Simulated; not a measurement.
# Ni4F8, r2SCAN: a self-consistent calculation at fixed positions

Program: an electronic-structure code (development build), plane waves with its own PAW datasets. The cell is strained, with displaced atoms. It was generated, and needn't be a real material.

## Input

Lengths are in Å, energies in eV and positions fractional. Keys for the starting density, mixing and convergence are left out.

```yaml
crystal:
  lattice:
    - [4.636988, 0.002664, 0.145607]
    - [0.002664, 4.525281, -0.052525]
    - [0.193137, -0.06967, 6.172151]
  atoms:
    - { symbol: Ni, position: [0.986903, 0.988523, 0.000812], spin: 2.0 }
    - { symbol: Ni, position: [0.011793, 0.991783, 0.504844], spin: 2.0 }
    - { symbol: Ni, position: [0.504871, 0.502876, 0.252301], spin: -2.0 }
    - { symbol: Ni, position: [0.49206, 0.509757, 0.749612], spin: -2.0 }
    - { symbol: F, position: [0.311779, 0.304612, 0.993107] }
    - { symbol: F, position: [0.294511, 0.296787, 0.500907] }
    - { symbol: F, position: [0.197442, 0.806792, 0.253546] }
    - { symbol: F, position: [0.203091, 0.81041, 0.748037] }
    - { symbol: F, position: [0.699268, 0.711424, 0.005977] }
    - { symbol: F, position: [0.702708, 0.696522, 0.494684] }
    - { symbol: F, position: [0.799957, 0.187557, 0.242868] }
    - { symbol: F, position: [0.797225, 0.19884, 0.75813] }
kpoints:
  mp_grid: { grid: [4, 4, 3], shift: [0.0, 0.5, 0.0] }
magnetization:
  spin_polarized: true
scf:
  occupations: { method: fermi_dirac }
hamiltonian:
  pseudopotentials: { kind: paw }
  xc: r2scan
basis:
  ecutwfc: 500
```

## Result

- Free energy: -29862.6131 eV per cell, -2488.5511 eV per atom (its zero depends on the PAW datasets)
- Energy extrapolated to zero smearing: -29862.6131 eV per cell
- Valence electrons: 128
- k-points at the start of the run: 24
- Spin: collinear
- Total spin moment of the cell: about 0.0 μB

Electrons near each atom are the smooth valence density's integral over a sphere (radii in Å: Ni 1.38, F 0.96). The spheres may overlap, only waves up to 11 Å⁻¹ are summed, and the values aren't ionic charges. The spin moments are the program's own, from other spheres that don't overlap.

| Atom | Electrons | Spin moment, μB |
|---|---|---|
| Ni 1 | 17.91 | 1.65 |
| Ni 2 | 17.80 | 1.68 |
| Ni 3 | 17.63 | -1.70 |
| Ni 4 | 17.68 | -1.68 |
| F 5 | 6.77 | -0.04 |
| F 6 | 6.78 | -0.03 |
| F 7 | 6.79 | 0.04 |
| F 8 | 6.80 | 0.03 |
| F 9 | 6.81 | -0.03 |
| F 10 | 6.78 | -0.04 |
| F 11 | 6.78 | 0.03 |
| F 12 | 6.77 | 0.04 |

Long-wave Fourier components of the smooth valence density, as its integral over the cell times exp(-iG·r), in electrons:

| h k l | d, Å | Re | Im |
|---|---|---|---|
| 0 0 1 | 6.162 | 0.14 | 0.26 |
| 1 0 0 | 4.630 | -0.35 | -0.01 |
| 0 1 0 | 4.524 | 1.39 | 3.14 |
| 1 0 1 | 3.818 | 1.55 | 3.32 |
| 0 1 -1 | 3.688 | 0.37 | -0.34 |
| 0 1 1 | 3.608 | 0.86 | -0.06 |
| 1 0 -1 | 3.595 | -2.28 | 3.06 |
| 1 1 0 | 3.240 | 59.4 | 1.45 |
| 1 -1 0 | 3.232 | 59.9 | -0.35 |
| 0 0 2 | 3.081 | 0.00 | -0.09 |
| 1 -1 1 | 2.936 | -1.65 | 2.35 |
| 1 1 1 | 2.900 | -0.01 | 3.85 |
| 1 1 -1 | 2.836 | 0.52 | 2.88 |
| 1 -1 -1 | 2.794 | 0.83 | 2.67 |

This state isn't known to be the ground state.
